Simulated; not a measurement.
# Si6Nb3, PBE: a self-consistent calculation at fixed positions

Program: an electronic-structure code (development build), plane waves with its own PAW datasets. The cell is a crystal's, with a point defect. It was generated, and needn't be a real material.

## Input

Lengths are in Å, energies in eV and positions fractional. Keys for the starting density, mixing and convergence are left out.

```yaml
crystal:
  lattice:
    - [4.93018, 0.001197, -0.001424]
    - [-2.464053, 4.268813, 0.000941]
    - [-0.001947, 0.000362, 6.749854]
  atoms:
    - { symbol: Si, position: [0.509033, 0.986702, 0.484214] }
    - { symbol: Nb, position: [0.501731, 0.492016, 0.832056] }
    - { symbol: Nb, position: [0.017206, 0.509275, 0.158985] }
    - { symbol: Si, position: [0.170832, 0.327743, 0.50789] }
    - { symbol: Si, position: [0.834587, 0.15278, 0.842519] }
    - { symbol: Si, position: [0.658495, 0.837722, 0.177968] }
    - { symbol: Si, position: [0.853221, 0.687718, 0.504494] }
    - { symbol: Nb, position: [0.139345, 0.809101, 0.829179] }
    - { symbol: Si, position: [0.306179, 0.161719, 0.170258] }
kpoints:
  mp_grid: { grid: [4, 4, 3], shift: [0.0, 0.0, 0.0] }
magnetization:
  spin_polarized: false
scf:
  occupations: { method: fermi_dirac }
  lower_state_search: "off"
hamiltonian:
  pseudopotentials: { kind: paw }
  xc: pbe
basis:
  ecutwfc: 420
```

## Result

- Free energy: -17471.4933 eV per cell, -1941.2770 eV per atom (its zero depends on the PAW datasets)
- Energy extrapolated to zero smearing: -17471.4134 eV per cell
- Valence electrons: 63
- k-points at the start of the run: 26
- Spin: not polarised

Electrons near each atom are the smooth valence density's integral over a sphere (radii in Å: Si 1.40, Nb 1.40). The spheres may overlap, only waves up to 11 Å⁻¹ are summed, and the values aren't ionic charges.

| Atom | Electrons |
|---|---|
| Si 1 | 3.29 |
| Nb 2 | 11.54 |
| Nb 3 | 11.54 |
| Si 4 | 3.35 |
| Si 5 | 3.48 |
| Si 6 | 3.45 |
| Si 7 | 3.46 |
| Nb 8 | 11.63 |
| Si 9 | 3.45 |

Long-wave Fourier components of the smooth valence density, as its integral over the cell times exp(-iG·r), in electrons:

| h k l | d, Å | Re | Im |
|---|---|---|---|
| 0 0 1 | 6.750 | 12.3 | 7.25 |
| 1 0 0 | 4.271 | 5.29 | -6.43 |
| 0 1 0 | 4.269 | -11.4 | 7.23 |
| 1 -1 0 | 4.269 | -2.96 | -5.79 |
| 1 0 -1 | 3.610 | -0.90 | 4.34 |
| 1 -1 -1 | 3.609 | -8.08 | -11.4 |
| 0 1 1 | 3.608 | -10.7 | 4.02 |
| 1 0 1 | 3.608 | 5.96 | -9.87 |
| 0 1 -1 | 3.608 | -1.19 | 1.30 |
| 1 -1 1 | 3.607 | 4.01 | 5.90 |
| 0 0 2 | 3.375 | -9.28 | 5.08 |
| 1 0 -2 | 2.648 | -3.51 | 8.91 |
| 1 -1 -2 | 2.648 | -3.60 | -4.30 |
| 0 1 2 | 2.648 | 0.22 | -0.69 |

This state isn't known to be the ground state.
